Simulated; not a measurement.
# TbO4ClAu2, a composed functional: a self-consistent calculation at fixed positions

Program: an electronic-structure code (development build), plane waves with its own PAW datasets. The cell is a known structure type with other elements put in, at an estimated volume. It was generated, and needn't be a real material.

## Input

Lengths are in Å, energies in eV and positions fractional. Keys for the starting density, mixing and convergence are left out.

```yaml
crystal:
  lattice:
    - [3.552286, 0.0, 0.0]
    - [0.0, 3.552286, 0.0]
    - [0.0, 0.0, 8.383455]
  atoms:
    - { symbol: Tb, position: [0.0, 0.0, 0.0] }
    - { symbol: O, position: [0.5, 0.0, 0.846] }
    - { symbol: O, position: [0.0, 0.5, 0.846] }
    - { symbol: O, position: [0.5, 0.0, 0.154] }
    - { symbol: O, position: [0.0, 0.5, 0.154] }
    - { symbol: Cl, position: [0.0, 0.0, 0.5] }
    - { symbol: Au, position: [0.5, 0.5, 0.7271] }
    - { symbol: Au, position: [0.5, 0.5, 0.2729] }
kpoints:
  mp_grid: { grid: [5, 5, 2], shift: [0.0, 0.0, 0.5] }
magnetization:
  spin_polarized: false
scf:
  occupations: { method: cold, width: 0.0296 }
  lower_state_search: "off"
hamiltonian:
  pseudopotentials: { kind: paw }
  xc: { exchange: { pbe: 0.87, rpbe: 0.13 }, correlation: pbesol }
basis:
  ecutwfc: 420
```

## Result

- Free energy: -39638.6519 eV per cell, -4954.8315 eV per atom (its zero depends on the PAW datasets)
- Energy extrapolated to zero smearing: -39638.6498 eV per cell
- Valence electrons: 88
- k-points at the start of the run: 6
- Spin: not polarised

Electrons near each atom are the smooth valence density's integral over a sphere (radii in Å: Tb 1.40, O 0.95, Cl 1.28, Au 1.40). The spheres may overlap, only waves up to 11 Å⁻¹ are summed, and the values aren't ionic charges.

| Atom | Electrons |
|---|---|
| Tb 1 | 17.47 |
| O 2 | 5.75 |
| O 3 | 5.75 |
| O 4 | 5.75 |
| O 5 | 5.75 |
| Cl 6 | 6.13 |
| Au 7 | 18.06 |
| Au 8 | 18.06 |

Long-wave Fourier components of the smooth valence density, as its integral over the cell times exp(-iG·r), in electrons:

| h k l | d, Å | Re | Im |
|---|---|---|---|
| 0 0 1 | 8.383 | 19.1 | 0.00 |
| 0 0 2 | 4.192 | -15.8 | 0.00 |
| 0 1 0 | 3.552 | -8.88 | 0.00 |
| 1 0 0 | 3.552 | -8.88 | 0.00 |
| 0 1 1 | 3.271 | 12.1 | 0.00 |
| 0 1 -1 | 3.271 | 12.1 | 0.00 |
| 1 0 1 | 3.271 | 12.1 | 0.00 |
| 1 0 -1 | 3.271 | 12.1 | 0.00 |
| 0 0 3 | 2.795 | 0.44 | 0.00 |
| 0 1 2 | 2.710 | 34.0 | 0.00 |
| 0 1 -2 | 2.710 | 34.0 | 0.00 |
| 1 0 2 | 2.710 | 34.0 | 0.00 |
| 1 0 -2 | 2.710 | 34.0 | 0.00 |
| 1 1 0 | 2.512 | 16.5 | 0.00 |

A later search on this cell and these settings reached a state 1.8 meV per atom lower, so the state above isn't the ground state.
